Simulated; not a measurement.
# Cs3GaF6, r2SCAN: a self-consistent calculation at fixed positions

Program: an electronic-structure code (development build), plane waves with its own PAW datasets. The cell is a known structure type with other elements put in, at an estimated volume. It was generated, and needn't be a real material.

## Input

Lengths are in Å, energies in eV and positions fractional. Keys for the starting density, mixing and convergence are left out.

```yaml
crystal:
  lattice:
    - [0.0, 4.700561, 4.700561]
    - [4.700561, 0.0, 4.700561]
    - [4.700561, 4.700561, 0.0]
  atoms:
    - { symbol: Cs, position: [0.75, 0.75, 0.75] }
    - { symbol: Cs, position: [0.25, 0.25, 0.25] }
    - { symbol: Cs, position: [0.0, 0.0, 0.0] }
    - { symbol: Ga, position: [0.5, 0.5, 0.5] }
    - { symbol: F, position: [0.3067, 0.6933, 0.6933] }
    - { symbol: F, position: [0.6933, 0.3067, 0.6933] }
    - { symbol: F, position: [0.6933, 0.3067, 0.3067] }
    - { symbol: F, position: [0.3067, 0.6933, 0.3067] }
    - { symbol: F, position: [0.6933, 0.6933, 0.3067] }
    - { symbol: F, position: [0.3067, 0.3067, 0.6933] }
kpoints:
  mp_grid: { grid: [4, 4, 4], shift: [0.0, 0.0, 0.0] }
magnetization:
  spin_polarized: false
scf:
  occupations: { method: fermi_dirac }
  lower_state_search: "off"
hamiltonian:
  pseudopotentials: { kind: paw }
  xc: r2scan
basis:
  ecutwfc: 500
```

## Result

- Free energy: -25719.0793 eV per cell, -2571.9079 eV per atom (its zero depends on the PAW datasets)
- Energy extrapolated to zero smearing: -25719.0793 eV per cell
- Valence electrons: 82
- k-points at the start of the run: 8
- Spin: not polarised

Electrons near each atom are the smooth valence density's integral over a sphere (radii in Å: Cs 1.40, Ga 1.40, F 0.96). The spheres may overlap, only waves up to 11 Å⁻¹ are summed, and the values aren't ionic charges.

| Atom | Electrons |
|---|---|
| Cs 1 | 6.66 |
| Cs 2 | 6.66 |
| Cs 3 | 6.72 |
| Ga 4 | 14.34 |
| F 5 | 6.78 |
| F 6 | 6.78 |
| F 7 | 6.78 |
| F 8 | 6.78 |
| F 9 | 6.78 |
| F 10 | 6.78 |

Long-wave Fourier components of the smooth valence density, as its integral over the cell times exp(-iG·r), in electrons:

| h k l | d, Å | Re | Im |
|---|---|---|---|
| 0 0 1 | 5.428 | -18.9 | 0.00 |
| 0 1 0 | 5.428 | -18.9 | 0.00 |
| 1 0 0 | 5.428 | -18.9 | 0.00 |
| 1 1 1 | 5.428 | -18.9 | 0.00 |
| 0 1 1 | 4.701 | 21.4 | 0.00 |
| 1 0 1 | 4.701 | 21.4 | 0.00 |
| 1 1 0 | 4.701 | 21.4 | 0.00 |
| 0 1 -1 | 3.324 | 14.2 | 0.00 |
| 1 0 -1 | 3.324 | 14.2 | 0.00 |
| 1 1 2 | 3.324 | 14.2 | 0.00 |
| 1 2 1 | 3.324 | 14.2 | 0.00 |
| 1 -1 0 | 3.324 | 14.2 | 0.00 |
| 2 1 1 | 3.324 | 14.2 | 0.00 |
| 0 1 2 | 2.834 | -4.07 | 0.00 |

This state isn't known to be the ground state.
